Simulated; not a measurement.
# PbMg2, LDA with spin-orbit coupling: a self-consistent calculation at fixed positions

Program: an electronic-structure code (development build), plane waves with its own PAW datasets. The cell matches entry 8101623 of the Crystallography Open Database, at 1.045 times its volume per atom.

## Input

Lengths are in Å, energies in eV and positions fractional. Keys for the starting density, mixing and convergence are left out.

```yaml
crystal:
  lattice:
    - [0.0, 3.45787737, 3.45787737]
    - [3.45787737, 0.0, 3.45787737]
    - [3.45787737, 3.45787737, 0.0]
  atoms:
    - { symbol: Pb, position: [0.0, 0.0, 0.0] }
    - { symbol: Mg, position: [0.25, 0.25, 0.25] }
    - { symbol: Mg, position: [0.75, 0.75, 0.75] }
kpoints:
  mp_grid: { grid: [5, 5, 5], shift: [0.0, 0.0, 0.0] }
magnetization:
  noncollinear: true
  spin_orbit: true
scf:
  occupations: { method: fermi_dirac }
hamiltonian:
  pseudopotentials: { kind: paw_fr }
  xc: lda
basis:
  ecutwfc: 420
```

## Result

- Free energy: -15442.8520 eV per cell, -5147.6173 eV per atom (its zero depends on the PAW datasets)
- Energy extrapolated to zero smearing: -15442.8352 eV per cell
- Valence electrons: 34
- k-points at the start of the run: 10
- Spin: spinor wavefunctions, with every site's spin moment under 0.01 μB

Electrons near each atom are the smooth valence density's integral over a sphere (radii in Å: Pb 1.40, Mg 1.40). The spheres may overlap, only waves up to 11 Å⁻¹ are summed, and the values aren't ionic charges.

| Atom | Electrons |
|---|---|
| Pb 1 | 12.29 |
| Mg 2 | 8.82 |
| Mg 3 | 8.82 |

Long-wave Fourier components of the smooth valence density, as its integral over the cell times exp(-iG·r), in electrons:

| h k l | d, Å | Re | Im |
|---|---|---|---|
| 0 0 1 | 3.993 | 9.69 | 0.00 |
| 0 1 0 | 3.993 | 9.69 | 0.00 |
| 1 0 0 | 3.993 | 9.69 | 0.00 |
| 1 1 1 | 3.993 | 9.69 | 0.00 |
| 0 1 1 | 3.458 | -6.31 | 0.00 |
| 1 0 1 | 3.458 | -6.31 | 0.00 |
| 1 1 0 | 3.458 | -6.31 | 0.00 |
| 0 1 -1 | 2.445 | 18.6 | 0.00 |
| 1 0 -1 | 2.445 | 18.6 | 0.00 |
| 1 1 2 | 2.445 | 18.6 | 0.00 |
| 1 2 1 | 2.445 | 18.6 | 0.00 |
| 1 -1 0 | 2.445 | 18.6 | 0.00 |
| 2 1 1 | 2.445 | 18.6 | 0.00 |
| 0 1 2 | 2.085 | 4.43 | 0.00 |

This state isn't known to be the ground state.
